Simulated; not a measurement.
# Pd3Nd, a composed functional: a self-consistent calculation at fixed positions

Program: an electronic-structure code (development build), plane waves with its own PAW datasets. The cell matches entry 1522672 of the Crystallography Open Database, at 1.026 times its volume per atom.

## Input

Lengths are in Å, energies in eV and positions fractional. Keys for the starting density, mixing and convergence are left out.

```yaml
crystal:
  lattice:
    - [4.16504039, 0.0, 0.0]
    - [0.0, 4.16504039, 0.0]
    - [0.0, 0.0, 4.16504039]
  atoms:
    - { symbol: Pd, position: [0.0, 0.5, 0.5] }
    - { symbol: Pd, position: [0.5, 0.0, 0.5] }
    - { symbol: Pd, position: [0.5, 0.5, 0.0] }
    - { symbol: Nd, position: [0.0, 0.0, 0.0] }
kpoints:
  mp_grid: { grid: [4, 4, 4], shift: [0.0, 0.0, 0.0] }
magnetization:
  spin_polarized: false
scf:
  occupations: { method: methfessel_paxton, width: 0.0116 }
  lower_state_search: "off"
hamiltonian:
  pseudopotentials: { kind: paw }
  xc: { exchange: { rpw86: 0.55, b88: 0.45 }, correlation: pbe }
basis:
  ecutwfc: 420
```

## Result

- Free energy: -28393.5203 eV per cell, -7098.3801 eV per atom (its zero depends on the PAW datasets)
- Energy extrapolated to zero smearing: -28393.5203 eV per cell
- Valence electrons: 68
- k-points at the start of the run: 10
- Spin: not polarised

Electrons near each atom are the smooth valence density's integral over a sphere (radii in Å: Pd 1.40, Nd 1.40). The spheres may overlap, only waves up to 11 Å⁻¹ are summed, and the values aren't ionic charges.

| Atom | Electrons |
|---|---|
| Pd 1 | 17.29 |
| Pd 2 | 17.29 |
| Pd 3 | 17.29 |
| Nd 4 | 11.67 |

Long-wave Fourier components of the smooth valence density, as its integral over the cell times exp(-iG·r), in electrons:

| h k l | d, Å | Re | Im |
|---|---|---|---|
| 0 0 1 | 4.165 | -5.17 | 0.00 |
| 0 1 0 | 4.165 | -5.17 | 0.00 |
| 1 0 0 | 4.165 | -5.17 | 0.00 |
| 0 1 1 | 2.945 | -5.11 | 0.00 |
| 0 1 -1 | 2.945 | -5.11 | 0.00 |
| 1 0 1 | 2.945 | -5.11 | 0.00 |
| 1 0 -1 | 2.945 | -5.11 | 0.00 |
| 1 1 0 | 2.945 | -5.11 | 0.00 |
| 1 -1 0 | 2.945 | -5.11 | 0.00 |
| 1 1 1 | 2.405 | 32.9 | 0.00 |
| 1 1 -1 | 2.405 | 32.9 | 0.00 |
| 1 -1 1 | 2.405 | 32.9 | 0.00 |
| 1 -1 -1 | 2.405 | 32.9 | 0.00 |
| 0 0 2 | 2.083 | 27.0 | 0.00 |

This state isn't known to be the ground state.
